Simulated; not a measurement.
# Cd2Se2NaZn4As3, r2SCAN: a self-consistent calculation at fixed positions

Program: an electronic-structure code (development build), plane waves with its own PAW datasets. The cell is a stack of two films. It was generated, and needn't be a real material.

## Input

Lengths are in Å, energies in eV and positions fractional. Keys for the starting density, mixing and convergence are left out.

```yaml
crystal:
  lattice:
    - [4.222001, -0.016667, 0.088943]
    - [2.125432, -3.766537, 0.042307]
    - [0.388811, 0.010928, 18.883714]
  atoms:
    - { symbol: Cd, position: [0.561987, 0.971014, 0.302297] }
    - { symbol: Cd, position: [0.293213, 0.606889, 0.145265] }
    - { symbol: Se, position: [0.695852, 0.824895, 0.070455] }
    - { symbol: Se, position: [0.305288, 0.655463, 0.271374] }
    - { symbol: Na, position: [0.477632, 0.55993, 0.943639] }
    - { symbol: Zn, position: [0.236366, 0.993845, 0.80724] }
    - { symbol: Zn, position: [0.178397, 0.036019, 0.493452] }
    - { symbol: Zn, position: [0.529212, 0.305241, 0.574868] }
    - { symbol: Zn, position: [0.813731, 0.758032, 0.697653] }
    - { symbol: As, position: [0.54066, 0.459088, 0.475389] }
    - { symbol: As, position: [0.984584, 0.773098, 0.86349] }
    - { symbol: As, position: [0.155831, 0.034142, 0.642158] }
kpoints:
  mp_grid: { grid: [5, 5, 1], shift: [0.5, 0.0, 0.0] }
magnetization:
  spin_polarized: false
scf:
  occupations: { method: fermi_dirac }
  lower_state_search: "off"
hamiltonian:
  pseudopotentials: { kind: paw }
  xc: r2scan
basis:
  ecutwfc: 500
```

## Result

- Free energy: -56876.5863 eV per cell, -4739.7155 eV per atom (its zero depends on the PAW datasets)
- Energy extrapolated to zero smearing: -56876.5623 eV per cell
- Valence electrons: 174
- k-points at the start of the run: 13
- Spin: not polarised

Electrons near each atom are the smooth valence density's integral over a sphere (radii in Å: Cd 1.40, Se 1.40, Na 1.40, Zn 1.40, As 1.40). The spheres may overlap, only waves up to 11 Å⁻¹ are summed, and the values aren't ionic charges.

| Atom | Electrons |
|---|---|
| Cd 1 | 18.84 |
| Cd 2 | 18.76 |
| Se 3 | 14.98 |
| Se 4 | 15.42 |
| Na 5 | 8.34 |
| Zn 6 | 11.44 |
| Zn 7 | 11.37 |
| Zn 8 | 11.68 |
| Zn 9 | 10.99 |
| As 10 | 14.61 |
| As 11 | 14.33 |
| As 12 | 14.10 |

Long-wave Fourier components of the smooth valence density, as its integral over the cell times exp(-iG·r), in electrons:

| h k l | d, Å | Re | Im |
|---|---|---|---|
| 0 0 1 | 18.871 | -10.0 | -5.97 |
| 0 0 2 | 9.436 | -9.28 | -12.2 |
| 0 0 3 | 6.290 | -13.0 | 14.5 |
| 0 0 4 | 4.718 | -2.82 | -19.9 |
| 0 0 5 | 3.774 | -47.2 | -24.3 |
| 0 1 0 | 3.758 | 12.4 | 41.0 |
| 1 1 0 | 3.692 | 19.9 | 9.54 |
| 0 1 -1 | 3.687 | -21.9 | 18.3 |
| 0 1 1 | 3.685 | 1.24 | 51.0 |
| 1 0 0 | 3.667 | -27.3 | -22.5 |
| 1 1 1 | 3.647 | 4.00 | 12.6 |
| 1 0 1 | 3.625 | 3.97 | 39.6 |
| 1 1 -1 | 3.599 | -24.8 | 17.8 |
| 1 0 -1 | 3.575 | 15.3 | -29.5 |

This state isn't known to be the ground state.
